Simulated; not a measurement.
# Sb2Na6, r2SCAN: a self-consistent calculation at fixed positions

Program: an electronic-structure code (development build), plane waves with its own PAW datasets. The cell is a known structure type with other elements put in, at an estimated volume, with no exact symmetry. It was generated, and needn't be a real material.

## Input

Lengths are in Å, energies in eV and positions fractional. Keys for the starting density, mixing and convergence are left out.

```yaml
crystal:
  lattice:
    - [5.27884458, -0.07966892, 0.02566428]
    - [-2.70841714, 4.71269999, 0.0248226]
    - [0.04551028, 0.0771036, 9.41745736]
  atoms:
    - { symbol: Sb, position: [0.349247, 0.703856, 0.24292] }
    - { symbol: Sb, position: [0.665962, 0.324125, 0.758293] }
    - { symbol: Na, position: [0.996205, 0.007865, 0.238689] }
    - { symbol: Na, position: [0.963837, 0.986418, 0.755244] }
    - { symbol: Na, position: [0.329806, 0.665511, 0.578471] }
    - { symbol: Na, position: [0.679111, 0.406886, 0.063789] }
    - { symbol: Na, position: [0.330036, 0.649591, 0.882383] }
    - { symbol: Na, position: [0.676187, 0.33773, 0.414584] }
kpoints:
  mp_grid: { grid: [4, 4, 2], shift: [0.0, 0.5, 0.5] }
magnetization:
  spin_polarized: false
scf:
  occupations: { method: fermi_dirac }
  lower_state_search: "off"
hamiltonian:
  pseudopotentials: { kind: paw }
  xc: r2scan
basis:
  ecutwfc: 500
```

## Result

- Free energy: -21934.2195 eV per cell, -2741.7774 eV per atom (its zero depends on the PAW datasets)
- Energy extrapolated to zero smearing: -21934.2194 eV per cell
- Valence electrons: 84
- k-points at the start of the run: 16
- Spin: not polarised

Electrons near each atom are the smooth valence density's integral over a sphere (radii in Å: Sb 1.40, Na 1.40). The spheres may overlap, only waves up to 11 Å⁻¹ are summed, and the values aren't ionic charges.

| Atom | Electrons |
|---|---|
| Sb 1 | 13.14 |
| Sb 2 | 13.19 |
| Na 3 | 8.30 |
| Na 4 | 8.29 |
| Na 5 | 8.23 |
| Na 6 | 8.26 |
| Na 7 | 8.26 |
| Na 8 | 8.22 |

Long-wave Fourier components of the smooth valence density, as the integral over the cell of the density times exp(-iG·r), in electrons:

| h k l | d, Å | Re | Im |
|---|---|---|---|
| 0 0 1 | 9.416 | 1.58 | 2.06 |
| 0 0 2 | 4.708 | -25.4 | 2.08 |
| 0 1 0 | 4.671 | -12.4 | 3.06 |
| 1 -1 0 | 4.655 | -11.0 | 0.49 |
| 1 0 0 | 4.537 | -11.9 | 2.85 |
| 0 1 1 | 4.212 | 6.18 | -1.80 |
| 1 -1 1 | 4.174 | 7.86 | -2.84 |
| 1 -1 -1 | 4.172 | -0.71 | -1.18 |
| 0 1 -1 | 4.157 | -9.89 | 2.58 |
| 1 0 1 | 4.114 | -6.25 | 1.13 |
| 1 0 -1 | 4.061 | 7.29 | 1.97 |
| 0 1 2 | 3.344 | -11.3 | -3.45 |
| 1 -1 2 | 3.311 | -6.80 | -7.76 |
| 1 -1 -2 | 3.309 | -7.74 | -1.70 |

This state isn't known to be the ground state.
